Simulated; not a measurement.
# Mo2Zn2O8, LDA: a self-consistent calculation at fixed positions

Program: an electronic-structure code (development build), plane waves with its own PAW datasets. The cell is strained, with displaced atoms. It was generated, and needn't be a real material.

## Input

Lengths are in Å, energies in eV and positions fractional. Keys for the starting density, mixing and convergence are left out.

```yaml
crystal:
  lattice:
    - [4.746905, -0.014234, 0.013025]
    - [-0.017385, 5.793226, 0.032346]
    - [-0.013283, 0.02768, 4.929579]
  atoms:
    - { symbol: Mo, position: [0.008422, 0.835769, 0.223899] }
    - { symbol: Mo, position: [0.009187, 0.195693, 0.753798] }
    - { symbol: Zn, position: [0.495359, 0.707924, 0.768045] }
    - { symbol: Zn, position: [0.486759, 0.312664, 0.258046] }
    - { symbol: O, position: [0.213326, 0.62412, 0.416501] }
    - { symbol: O, position: [0.7671, 0.623272, 0.099419] }
    - { symbol: O, position: [0.756031, 0.360807, 0.585848] }
    - { symbol: O, position: [0.241404, 0.375651, 0.914513] }
    - { symbol: O, position: [0.785264, 0.892496, 0.568026] }
    - { symbol: O, position: [0.22138, 0.905471, 0.932681] }
    - { symbol: O, position: [0.207145, 0.122917, 0.421393] }
    - { symbol: O, position: [0.796114, 0.096209, 0.053119] }
kpoints:
  mp_grid: { grid: [4, 3, 4], shift: [0.5, 0.5, 0.0] }
magnetization:
  spin_polarized: false
scf:
  occupations: { method: gaussian, width: 0.29 }
  lower_state_search: "off"
hamiltonian:
  pseudopotentials: { kind: paw }
  xc: lda
basis:
  ecutwfc: 420
```

## Result

- Free energy: -20620.8441 eV per cell, -1718.4037 eV per atom (its zero depends on the PAW datasets)
- Energy extrapolated to zero smearing: -20620.8441 eV per cell
- Valence electrons: 100
- k-points at the start of the run: 24
- Spin: not polarised

Electrons near each atom are the smooth valence density's integral over a sphere (radii in Å: Mo 1.40, Zn 1.40, O 0.95). The spheres may overlap, only waves up to 11 Å⁻¹ are summed, and the values aren't ionic charges.

| Atom | Electrons |
|---|---|
| Mo 1 | 13.98 |
| Mo 2 | 14.20 |
| Zn 3 | 11.42 |
| Zn 4 | 11.46 |
| O 5 | 5.63 |
| O 6 | 5.68 |
| O 7 | 5.72 |
| O 8 | 5.77 |
| O 9 | 5.65 |
| O 10 | 5.82 |
| O 11 | 5.74 |
| O 12 | 5.76 |

Long-wave Fourier components of the smooth valence density, as the integral over the cell of the density times exp(-iG·r), in electrons:

| h k l | d, Å | Re | Im |
|---|---|---|---|
| 0 1 0 | 5.793 | 4.96 | -1.29 |
| 0 0 1 | 4.929 | 2.56 | -0.13 |
| 1 0 0 | 4.747 | 8.22 | -2.17 |
| 0 1 1 | 3.775 | 2.83 | 2.94 |
| 0 1 -1 | 3.733 | 0.30 | 2.31 |
| 1 -1 0 | 3.682 | 16.8 | 1.32 |
| 1 1 0 | 3.661 | 14.3 | -0.41 |
| 1 0 1 | 3.419 | -0.20 | -1.29 |
| 1 0 -1 | 3.419 | 1.30 | 0.22 |
| 1 -1 -1 | 2.960 | 31.1 | 3.51 |
| 1 1 1 | 2.949 | 28.0 | -2.36 |
| 1 -1 1 | 2.940 | -26.6 | -2.67 |
| 1 1 -1 | 2.929 | -27.4 | -0.47 |
| 0 2 0 | 2.896 | -18.4 | 3.25 |

This state isn't known to be the ground state.
